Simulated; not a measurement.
# GeNiO6, RPBE +U: a self-consistent calculation at fixed positions

Program: an electronic-structure code (development build), plane waves with its own PAW datasets. The cell is a known structure type with other elements put in, at an estimated volume. It was generated, and needn't be a real material.

## Input

Lengths are in Å, energies in eV and positions fractional. Keys for the starting density, mixing and convergence are left out.

```yaml
crystal:
  lattice:
    - [2.349738, 4.069864, 0.0]
    - [-2.349738, 4.069864, 0.0]
    - [0.0, -2.71324, 4.209387]
  atoms:
    - { symbol: Ge, position: [0.5, 0.5, 0.5] }
    - { symbol: Ni, position: [0.0, 0.0, 0.0] }
    - { symbol: O, position: [0.239, 0.619, 0.76] }
    - { symbol: O, position: [0.902, 0.239, 0.76] }
    - { symbol: O, position: [0.619, 0.902, 0.76] }
    - { symbol: O, position: [0.761, 0.381, 0.24] }
    - { symbol: O, position: [0.098, 0.761, 0.24] }
    - { symbol: O, position: [0.381, 0.098, 0.24] }
kpoints:
  mp_grid: { grid: [5, 5, 4], shift: [0.0, 0.0, 0.0] }
magnetization:
  spin_polarized: true
scf:
  occupations: { method: fermi_dirac }
hamiltonian:
  pseudopotentials: { kind: paw }
  xc: rpbe
  hubbard:
    projectors: all-electron-ortho-atomic
    sites:
      - { species: Ni, l: d, u_eff: 4.96 }
      - { species: O, l: p, u_eff: 0.0 }
    v: [{ species: [Ni, O], l: [d, p], v: 0.49, r_cut: 2.129 }]
basis:
  ecutwfc: 420
```

## Result

- Free energy: -13544.4471 eV per cell, -1693.0559 eV per atom (its zero depends on the PAW datasets)
- Energy extrapolated to zero smearing: -13544.3895 eV per cell
- Valence electrons: 68
- k-points at the start of the run: 51
- Spin: collinear
- Total spin moment of the cell: about 4.0 μB

Electrons near each atom are the smooth valence density's integral over a sphere (radii in Å: Ge 1.40, Ni 1.38, O 0.95). The spheres may overlap, only waves up to 11 Å⁻¹ are summed, and the values aren't ionic charges. The spin moments are the program's own, from other spheres that don't overlap.

| Atom | Electrons | Spin moment, μB |
|---|---|---|
| Ge 1 | 14.19 | -0.02 |
| Ni 2 | 20.18 | -0.05 |
| O 3 | 5.54 | 0.58 |
| O 4 | 5.54 | 0.58 |
| O 5 | 5.54 | 0.58 |
| O 6 | 5.54 | 0.58 |
| O 7 | 5.54 | 0.58 |
| O 8 | 5.54 | 0.58 |

Long-wave Fourier components of the smooth valence density, as its integral over the cell times exp(-iG·r), in electrons:

| h k l | d, Å | Re | Im |
|---|---|---|---|
| 0 0 1 | 4.209 | 6.04 | 0.00 |
| 1 1 -1 | 3.874 | 5.57 | 0.00 |
| 0 1 0 | 3.874 | 5.57 | 0.00 |
| 1 0 0 | 3.874 | 5.57 | 0.00 |
| 0 1 -1 | 3.421 | 26.6 | 0.00 |
| 1 1 0 | 3.421 | 26.6 | 0.00 |
| 1 0 -1 | 3.421 | 26.6 | 0.00 |
| 0 1 1 | 2.494 | 18.8 | 0.00 |
| 1 0 1 | 2.494 | 18.8 | 0.00 |
| 1 1 -2 | 2.494 | 18.8 | 0.00 |
| 1 2 -1 | 2.350 | 9.52 | 0.00 |
| 1 -1 0 | 2.350 | 9.53 | 0.00 |
| 2 1 -1 | 2.350 | 9.52 | 0.00 |
| 0 1 -2 | 2.146 | 2.47 | 0.00 |

This state isn't known to be the ground state.
